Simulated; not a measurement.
# CeSi2Cr2C, r2SCAN: a self-consistent calculation at fixed positions

Program: an electronic-structure code (development build), plane waves with its own PAW datasets. The cell is strained, with displaced atoms. It was generated, and needn't be a real material.

## Input

Lengths are in Å, energies in eV and positions fractional. Keys for the starting density, mixing and convergence are left out.

```yaml
crystal:
  lattice:
    - [4.120806, 0.002013, -0.059926]
    - [0.002013, 4.083706, 0.090632]
    - [-0.078931, 0.119375, 5.525526]
  atoms:
    - { symbol: Ce, position: [0.012674, 0.969435, 0.007832] }
    - { symbol: Si, position: [0.511052, 0.521389, 0.227354] }
    - { symbol: Si, position: [0.463704, 0.491844, 0.795343] }
    - { symbol: Cr, position: [0.037561, 0.538794, 0.497665] }
    - { symbol: Cr, position: [0.487723, 0.030676, 0.49137] }
    - { symbol: C, position: [0.999797, 0.980979, 0.498817] }
kpoints:
  mp_grid: { grid: [5, 5, 3], shift: [0.0, 0.0, 0.5] }
magnetization:
  spin_polarized: true
scf:
  occupations: { method: fermi_dirac }
hamiltonian:
  pseudopotentials: { kind: paw }
  xc: r2scan
basis:
  ecutwfc: 500
```

## Result

- Free energy: -14886.6901 eV per cell, -2481.1150 eV per atom (its zero depends on the PAW datasets)
- Energy extrapolated to zero smearing: -14886.6127 eV per cell
- Valence electrons: 52
- k-points at the start of the run: 38
- Spin: collinear
- Total spin moment of the cell: about 4.5 μB

Electrons near each atom are the smooth valence density's integral over a sphere (radii in Å: Ce 1.40, Si 1.40, Cr 1.40, C 1.06). The spheres may overlap, only waves up to 11 Å⁻¹ are summed, and the values aren't ionic charges. The spin moments are the program's own, from other spheres that don't overlap.

| Atom | Electrons | Spin moment, μB |
|---|---|---|
| Ce 1 | 9.35 | 0.69 |
| Si 2 | 3.63 | -0.10 |
| Si 3 | 3.53 | -0.08 |
| Cr 4 | 13.94 | 1.44 |
| Cr 5 | 13.69 | 1.94 |
| C 6 | 3.90 | -0.24 |

Long-wave Fourier components of the smooth valence density, as its integral over the cell times exp(-iG·r), in electrons:

| h k l | d, Å | Re | Im |
|---|---|---|---|
| 0 0 1 | 5.520 | -18.0 | -1.39 |
| 1 0 0 | 4.120 | 5.62 | -4.41 |
| 0 1 0 | 4.081 | 5.79 | 2.44 |
| 0 1 1 | 3.352 | 2.24 | -0.41 |
| 1 0 -1 | 3.348 | 2.04 | 2.44 |
| 1 0 1 | 3.257 | 2.54 | 2.83 |
| 0 1 -1 | 3.215 | 1.56 | 0.80 |
| 1 1 0 | 2.902 | -8.86 | 6.25 |
| 1 -1 0 | 2.896 | -9.76 | -3.73 |
| 0 0 2 | 2.760 | 22.0 | 1.12 |
| 1 -1 -1 | 2.621 | 18.5 | 1.38 |
| 1 1 1 | 2.580 | 17.2 | -4.40 |
| 1 1 -1 | 2.557 | 17.4 | -5.07 |
| 1 -1 1 | 2.512 | 17.2 | 2.07 |

This state isn't known to be the ground state. An open f shell has many self-consistent states, and a run often ends in a higher one.
